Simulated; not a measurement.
# GeCu2Se4Cd, PBE with on-site exact exchange: a self-consistent calculation at fixed positions

Program: an electronic-structure code (development build), plane waves with its own PAW datasets. The cell is strained, with displaced atoms. It was generated, and needn't be a real material.

## Input

Lengths are in Å, energies in eV and positions fractional. Keys for the starting density, mixing and convergence are left out.

```yaml
crystal:
  lattice:
    - [0.050499, 5.789942, 0.060035]
    - [5.664693, 0.050499, 0.086394]
    - [2.774533, 2.8625, -5.430254]
  atoms:
    - { symbol: Ge, position: [0.488979, 0.498966, 0.002269] }
    - { symbol: Cu, position: [0.229607, 0.750024, 0.493791] }
    - { symbol: Cu, position: [0.760618, 0.218762, 0.503673] }
    - { symbol: Se, position: [0.429084, 0.417205, 0.727006] }
    - { symbol: Se, position: [0.591492, 0.162713, 0.252297] }
    - { symbol: Se, position: [0.866447, 0.859941, 0.744395] }
    - { symbol: Se, position: [0.159465, 0.6268, 0.258797] }
    - { symbol: Cd, position: [0.988271, 0.011766, 0.993162] }
kpoints:
  mp_grid: { grid: [4, 4, 3], shift: [0.5, 0.0, 0.0] }
magnetization:
  spin_polarized: true
scf:
  occupations: { method: fermi_dirac }
hamiltonian:
  pseudopotentials: { kind: paw }
  xc: pbe
  hubbard:
    projectors: all-electron-ortho-atomic
    sites: [{ species: Cu, l: d, exx: { coeff: 0.29 } }]
total_charge: 1
basis:
  ecutwfc: 420
```

## Result

- Free energy: -47659.0121 eV per cell, -5957.3765 eV per atom (its zero depends on the PAW datasets)
- Energy extrapolated to zero smearing: -47658.9344 eV per cell
- Valence electrons: 135
- k-points at the start of the run: 24
- Spin: collinear, with every site's spin moment under 0.01 μB

Electrons near each atom are the smooth valence density's integral over a sphere (radii in Å: Ge 1.40, Cu 1.40, Se 1.40, Cd 1.40). The spheres may overlap, only waves up to 11 Å⁻¹ are summed, and the values aren't ionic charges.

| Atom | Electrons |
|---|---|
| Ge 1 | 13.26 |
| Cu 2 | 18.72 |
| Cu 3 | 18.50 |
| Se 4 | 15.08 |
| Se 5 | 15.14 |
| Se 6 | 15.14 |
| Se 7 | 15.20 |
| Cd 8 | 18.68 |

Long-wave Fourier components of the smooth valence density, as its integral over the cell times exp(-iG·r), in electrons:

| h k l | d, Å | Re | Im |
|---|---|---|---|
| 0 0 1 | 5.501 | -8.62 | 0.17 |
| 1 0 0 | 5.166 | 1.12 | 0.74 |
| 0 1 0 | 5.097 | 2.85 | 0.85 |
| 1 0 1 | 5.080 | -6.55 | 3.23 |
| 0 1 1 | 4.974 | -1.01 | -1.05 |
| 1 1 1 | 4.083 | -4.42 | -3.81 |
| 1 -1 0 | 4.013 | -3.82 | 0.77 |
| 1 1 0 | 3.337 | 62.4 | 48.5 |
| 1 -1 1 | 3.253 | 50.5 | 45.6 |
| 1 -1 -1 | 3.231 | 53.5 | -43.9 |
| 1 1 2 | 3.223 | 48.1 | -37.9 |
| 1 0 -1 | 3.127 | 9.94 | -0.47 |
| 0 1 -1 | 3.121 | 6.28 | -1.48 |
| 1 0 2 | 3.070 | 14.2 | 4.31 |

This state isn't known to be the ground state.
